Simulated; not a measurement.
# Co2La2Ge2, PBE: a self-consistent calculation at fixed positions

Program: an electronic-structure code (development build), plane waves with its own PAW datasets. The cell matches entry 1528194 of the Crystallography Open Database, at 0.985 times its volume per atom.

## Input

Lengths are in Å, energies in eV and positions fractional. Keys for the starting density, mixing and convergence are left out.

```yaml
crystal:
  lattice:
    - [4.172521, 0.0, 0.0]
    - [0.0, 4.172521, 0.0]
    - [0.0, 0.0, 6.992007]
  atoms:
    - { symbol: Co, position: [0.0, 0.0, 0.0] }
    - { symbol: Co, position: [0.5, 0.5, 0.0] }
    - { symbol: La, position: [0.0, 0.5, 0.33] }
    - { symbol: La, position: [0.5, 0.0, 0.67] }
    - { symbol: Ge, position: [0.0, 0.5, 0.83] }
    - { symbol: Ge, position: [0.5, 0.0, 0.17] }
kpoints:
  mp_grid: { grid: [4, 4, 3], shift: [0.5, 0.5, 0.5] }
magnetization:
  spin_polarized: false
scf:
  occupations: { method: fermi_dirac }
  lower_state_search: "off"
hamiltonian:
  pseudopotentials: { kind: paw }
  xc: pbe
basis:
  ecutwfc: 420
```

## Result

- Free energy: -31346.0201 eV per cell, -5224.3367 eV per atom (its zero depends on the PAW datasets)
- Energy extrapolated to zero smearing: -31345.9380 eV per cell
- Valence electrons: 84
- k-points at the start of the run: 6
- Spin: not polarised

Electrons near each atom are the smooth valence density's integral over a sphere (radii in Å: Co 1.39, La 1.40, Ge 1.40). The spheres may overlap, only waves up to 11 Å⁻¹ are summed, and the values aren't ionic charges.

| Atom | Electrons |
|---|---|
| Co 1 | 16.89 |
| Co 2 | 16.89 |
| La 3 | 8.32 |
| La 4 | 8.32 |
| Ge 5 | 13.31 |
| Ge 6 | 13.31 |

Long-wave Fourier components of the smooth valence density, as its integral over the cell times exp(-iG·r), in electrons:

| h k l | d, Å | Re | Im |
|---|---|---|---|
| 0 0 1 | 6.992 | 36.0 | 0.00 |
| 0 1 1 | 3.583 | 0.00 | -9.49 |
| 0 1 -1 | 3.583 | 0.00 | 9.49 |
| 1 0 1 | 3.583 | 0.00 | 9.49 |
| 1 0 -1 | 3.583 | 0.00 | -9.49 |
| 0 0 2 | 3.496 | 10.1 | 0.00 |
| 1 1 0 | 2.950 | -1.85 | 0.00 |
| 1 -1 0 | 2.950 | -1.85 | 0.00 |
| 1 1 1 | 2.718 | 18.4 | 0.00 |
| 1 1 -1 | 2.718 | 18.4 | 0.00 |
| 1 -1 1 | 2.718 | 18.4 | 0.00 |
| 1 -1 -1 | 2.718 | 18.4 | 0.00 |
| 0 1 2 | 2.680 | 0.00 | -20.6 |
| 0 1 -2 | 2.680 | 0.00 | 20.6 |

This state isn't known to be the ground state.
